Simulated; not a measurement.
# Eu2Zn2, PBE: a self-consistent calculation at fixed positions

Program: an electronic-structure code (development build), plane waves with its own PAW datasets. The cell matches entry 1524569 of the Crystallography Open Database, at 1.003 times its volume per atom.

## Input

Lengths are in Å, energies in eV and positions fractional. Keys for the starting density, mixing and convergence are left out.

```yaml
crystal:
  lattice:
    - [3.81233381, 0.0, 3.81233381]
    - [0.0, 3.81233381, 0.0]
    - [3.81233381, 0.0, -3.81233381]
  atoms:
    - { symbol: Eu, position: [0.0, 0.0, 0.0] }
    - { symbol: Eu, position: [0.5, 0.0, 0.5] }
    - { symbol: Zn, position: [0.0, 0.5, 0.5] }
    - { symbol: Zn, position: [0.5, 0.5, 0.0] }
kpoints:
  mp_grid: { grid: [4, 5, 4], shift: [0.5, 0.5, 0.5] }
magnetization:
  spin_polarized: true
scf:
  occupations: { method: fermi_dirac }
hamiltonian:
  pseudopotentials: { kind: paw }
  xc: pbe
basis:
  ecutwfc: 420
```

## Result

- Free energy: -24172.2773 eV per cell, -6043.0693 eV per atom (its zero depends on the PAW datasets)
- Energy extrapolated to zero smearing: -24172.1876 eV per cell
- Valence electrons: 58
- k-points at the start of the run: 40 (the crystal's symmetry wasn't imposed)
- Spin: collinear
- Total spin moment of the cell: about 0.0 μB

Electrons near each atom are the smooth valence density's integral over a sphere (radii in Å: Eu 1.40, Zn 1.40). The spheres may overlap, only waves up to 11 Å⁻¹ are summed, and the values aren't ionic charges. The spin moments are the program's own, from other spheres that don't overlap.

| Atom | Electrons | Spin moment, μB |
|---|---|---|
| Eu 1 | 14.79 | -6.82 |
| Eu 2 | 14.79 | 6.82 |
| Zn 3 | 11.07 | 0.00 |
| Zn 4 | 11.07 | 0.00 |

Long-wave Fourier components of the smooth valence density, as its integral over the cell times exp(-iG·r), in electrons:

| h k l | d, Å | Re | Im |
|---|---|---|---|
| 1 0 1 | 3.812 | 4.16 | 0.00 |
| 0 1 0 | 3.812 | 4.15 | 0.00 |
| 1 0 -1 | 3.812 | 4.16 | 0.00 |
| 0 0 2 | 2.696 | 33.3 | 0.00 |
| 1 1 1 | 2.696 | 33.3 | 0.00 |
| 1 1 -1 | 2.696 | 33.3 | 0.00 |
| 1 -1 1 | 2.696 | 33.3 | 0.00 |
| 1 -1 -1 | 2.696 | 33.3 | 0.00 |
| 2 0 0 | 2.696 | 33.3 | 0.00 |
| 2 1 0 | 2.201 | 0.37 | 0.00 |
| 2 -1 0 | 2.201 | 0.37 | 0.00 |
| 0 1 2 | 2.201 | 0.37 | 0.00 |
| 0 1 -2 | 2.201 | 0.37 | 0.00 |
| 2 0 2 | 1.906 | 23.3 | 0.00 |

This state isn't known to be the ground state.
